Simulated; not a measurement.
# Co4Ta2Ga2, a composed functional: a self-consistent calculation at fixed positions

Program: an electronic-structure code (development build), plane waves with its own PAW datasets. The cell is strained, with displaced atoms. It was generated, and needn't be a real material.

## Input

Lengths are in Å, energies in eV and positions fractional. Keys for the starting density, mixing and convergence are left out.

```yaml
crystal:
  lattice:
    - [-2.966455, 0.00622, 2.961511]
    - [2.977225, -0.002833, 2.972282]
    - [-0.009053, 5.93619, 0.003387]
  atoms:
    - { symbol: Co, position: [0.051012, 0.497585, 0.273678] }
    - { symbol: Co, position: [0.564915, 0.967279, 0.74407] }
    - { symbol: Co, position: [0.998155, 0.511286, 0.745372] }
    - { symbol: Co, position: [0.54638, 0.007206, 0.257285] }
    - { symbol: Ta, position: [0.069389, 0.996744, 0.525524] }
    - { symbol: Ta, position: [0.420551, 0.527403, 0.991681] }
    - { symbol: Ga, position: [0.959154, 0.057375, 0.967961] }
    - { symbol: Ga, position: [0.468572, 0.556531, 0.454994] }
kpoints:
  mp_grid: { grid: [4, 4, 3], shift: [0.0, 0.5, 0.0] }
magnetization:
  spin_polarized: false
scf:
  occupations: { method: cold, width: 0.1146 }
  lower_state_search: "off"
hamiltonian:
  pseudopotentials: { kind: paw }
  xc: { exchange: { slater: 0.82, rpbe: 0.18 }, correlation: pbe }
basis:
  ecutwfc: 420
```

## Result

- Free energy: -46913.2532 eV per cell, -5864.1567 eV per atom (its zero depends on the PAW datasets)
- Energy extrapolated to zero smearing: -46913.2539 eV per cell
- Valence electrons: 120
- k-points at the start of the run: 24
- Spin: not polarised

Electrons near each atom are the smooth valence density's integral over a sphere (radii in Å: Co 1.39, Ta 1.40, Ga 1.40). The spheres may overlap, only waves up to 11 Å⁻¹ are summed, and the values aren't ionic charges.

| Atom | Electrons |
|---|---|
| Co 1 | 17.35 |
| Co 2 | 17.34 |
| Co 3 | 17.33 |
| Co 4 | 17.01 |
| Ta 5 | 11.59 |
| Ta 6 | 11.47 |
| Ga 7 | 12.71 |
| Ga 8 | 12.97 |

Long-wave Fourier components of the smooth valence density, as the integral over the cell of the density times exp(-iG·r), in electrons:

| h k l | d, Å | Re | Im |
|---|---|---|---|
| 0 0 1 | 5.936 | -3.73 | 1.53 |
| 0 1 0 | 4.207 | -0.17 | 4.80 |
| 1 0 0 | 4.192 | 1.19 | -1.99 |
| 0 1 -1 | 3.435 | 7.02 | -10.4 |
| 0 1 1 | 3.430 | 1.09 | -0.71 |
| 1 0 1 | 3.429 | -2.42 | 10.7 |
| 1 0 -1 | 3.419 | 9.99 | -2.60 |
| 1 -1 0 | 2.972 | -20.9 | 24.7 |
| 0 0 2 | 2.968 | -21.1 | 10.2 |
| 1 1 0 | 2.967 | -18.7 | 8.37 |
| 1 -1 1 | 2.661 | 3.52 | 6.99 |
| 1 1 1 | 2.655 | 7.77 | 2.97 |
| 1 -1 -1 | 2.654 | 0.78 | 4.06 |
| 1 1 -1 | 2.653 | -1.05 | 4.24 |

This state isn't known to be the ground state. Spin polarisation was switched off, and a magnetic state may lie much lower.
